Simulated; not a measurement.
# Er2As2, a composed functional: a self-consistent calculation at fixed positions

Program: an electronic-structure code (development build), plane waves with its own PAW datasets. The cell is disordered. It was generated, and needn't be a real material.

## Input

Lengths are in Å, energies in eV and positions fractional. Keys for the starting density, mixing and convergence are left out.

```yaml
crystal:
  lattice:
    - [4.844488, -0.294536, -1.283462]
    - [0.274783, 4.303142, 0.162697]
    - [0.701604, 0.015712, 4.847421]
  atoms:
    - { symbol: Er, position: [0.575212, 0.056436, 0.897113] }
    - { symbol: Er, position: [0.026858, 0.923764, 0.453689] }
    - { symbol: As, position: [0.152691, 0.452369, 0.069725] }
    - { symbol: As, position: [0.525706, 0.56108, 0.463243] }
kpoints:
  mp_grid: { grid: [4, 4, 4], shift: [0.0, 0.5, 0.5] }
magnetization:
  spin_polarized: false
scf:
  occupations: { method: fermi_dirac, width: 0.0378 }
  lower_state_search: standard
hamiltonian:
  pseudopotentials: { kind: paw }
  xc: { exchange: r2scan, correlation: pbesol }
basis:
  ecutwfc: 500
```

## Result

- Free energy: -33959.5846 eV per cell, -8489.8962 eV per atom (its zero depends on the PAW datasets)
- Energy extrapolated to zero smearing: -33959.4812 eV per cell
- Valence electrons: 74
- k-points at the start of the run: 32
- Spin: not polarised

Electrons near each atom are the smooth valence density's integral over a sphere (radii in Å: Er 1.40, As 1.40). The spheres may overlap, only waves up to 11 Å⁻¹ are summed, and the values aren't ionic charges.

| Atom | Electrons |
|---|---|
| Er 1 | 19.93 |
| Er 2 | 19.97 |
| As 3 | 14.10 |
| As 4 | 14.15 |

Long-wave Fourier components of the smooth valence density, as its integral over the cell times exp(-iG·r), in electrons:

| h k l | d, Å | Re | Im |
|---|---|---|---|
| 1 0 0 | 4.987 | -3.56 | -3.18 |
| 0 0 1 | 4.860 | -3.80 | -2.60 |
| 0 1 0 | 4.310 | 8.75 | 2.99 |
| 1 0 -1 | 3.699 | -1.30 | 11.9 |
| 0 1 1 | 3.306 | 3.67 | -6.58 |
| 1 0 1 | 3.296 | -17.7 | -14.6 |
| 1 -1 0 | 3.262 | 4.11 | 4.98 |
| 1 1 0 | 3.259 | 4.82 | 16.9 |
| 0 1 -1 | 3.148 | -5.84 | -28.4 |
| 1 -1 -1 | 2.861 | -34.8 | 28.3 |
| 1 1 -1 | 2.755 | -31.0 | 22.1 |
| 1 1 1 | 2.661 | -37.4 | 6.05 |
| 1 -1 1 | 2.578 | -30.5 | 2.94 |
| 2 0 0 | 2.494 | 24.9 | -25.7 |

This state isn't known to be the ground state.
